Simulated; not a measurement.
# Cd3Tm, a composed functional: a self-consistent calculation at fixed positions

Program: an electronic-structure code (development build), plane waves with its own PAW datasets. The cell is a known structure type with other elements put in, at an estimated volume. It was generated, and needn't be a real material.

## Input

Lengths are in Å, energies in eV and positions fractional. Keys for the starting density, mixing and convergence are left out.

```yaml
crystal:
  lattice:
    - [4.437496, 0.0, 0.0]
    - [0.0, 4.437496, 0.0]
    - [0.0, 0.0, 4.437496]
  atoms:
    - { symbol: Cd, position: [0.0, 0.5, 0.5] }
    - { symbol: Cd, position: [0.5, 0.0, 0.5] }
    - { symbol: Cd, position: [0.5, 0.5, 0.0] }
    - { symbol: Tm, position: [0.0, 0.0, 0.0] }
kpoints:
  mp_grid: { grid: [2, 2, 2], shift: [0, 0, 0] }
magnetization:
  spin_polarized: false
scf:
  occupations: { method: gaussian, width: 0.1597 }
hamiltonian:
  pseudopotentials: { kind: paw }
  xc:
    exchange: pbe
    correlation: pbe
    exx: { coeff: 0.266, omega: 0.211 }
basis:
  ecutwfc: 420
```

## Result

The hybrid ran on the mesh above. Its free energy and density were then corrected to a 4×4×4 mesh, by adding the change that a PBE run showed between the two meshes.

- Free energy: -37684.2983 eV per cell, -9421.0746 eV per atom (its zero depends on the PAW datasets)
- Valence electrons: 83
- Spin: not polarised

Electrons near each atom are the smooth valence density's integral over a sphere (radii in Å: Cd 1.40, Tm 1.40). The spheres may overlap, only waves up to 11 Å⁻¹ are summed, and the values aren't ionic charges.

| Atom | Electrons |
|---|---|
| Cd 1 | 18.90 |
| Cd 2 | 18.89 |
| Cd 3 | 18.90 |
| Tm 4 | 20.74 |

Long-wave Fourier components of the smooth valence density, as the integral over the cell of the density times exp(-iG·r), in electrons:

| h k l | d, Å | Re | Im |
|---|---|---|---|
| 0 0 1 | 4.438 | 2.28 | 0.00 |
| 0 1 0 | 4.438 | 2.26 | 0.00 |
| 1 0 0 | 4.438 | 2.28 | 0.00 |
| 0 1 1 | 3.138 | 2.15 | 0.00 |
| 0 1 -1 | 3.138 | 2.15 | 0.00 |
| 1 0 1 | 3.138 | 2.16 | 0.00 |
| 1 0 -1 | 3.138 | 2.13 | 0.00 |
| 1 1 0 | 3.138 | 2.15 | 0.00 |
| 1 -1 0 | 3.138 | 2.15 | 0.00 |
| 1 1 1 | 2.562 | 49.9 | 0.00 |
| 1 1 -1 | 2.562 | 49.9 | 0.00 |
| 1 -1 1 | 2.562 | 49.9 | 0.00 |
| 1 -1 -1 | 2.562 | 49.9 | 0.00 |
| 0 0 2 | 2.219 | 43.9 | 0.00 |

A later search on this cell and these settings reached a state 107 meV per atom lower, so the state above isn't the ground state. Spin polarisation was switched off, and a magnetic state may lie much lower.
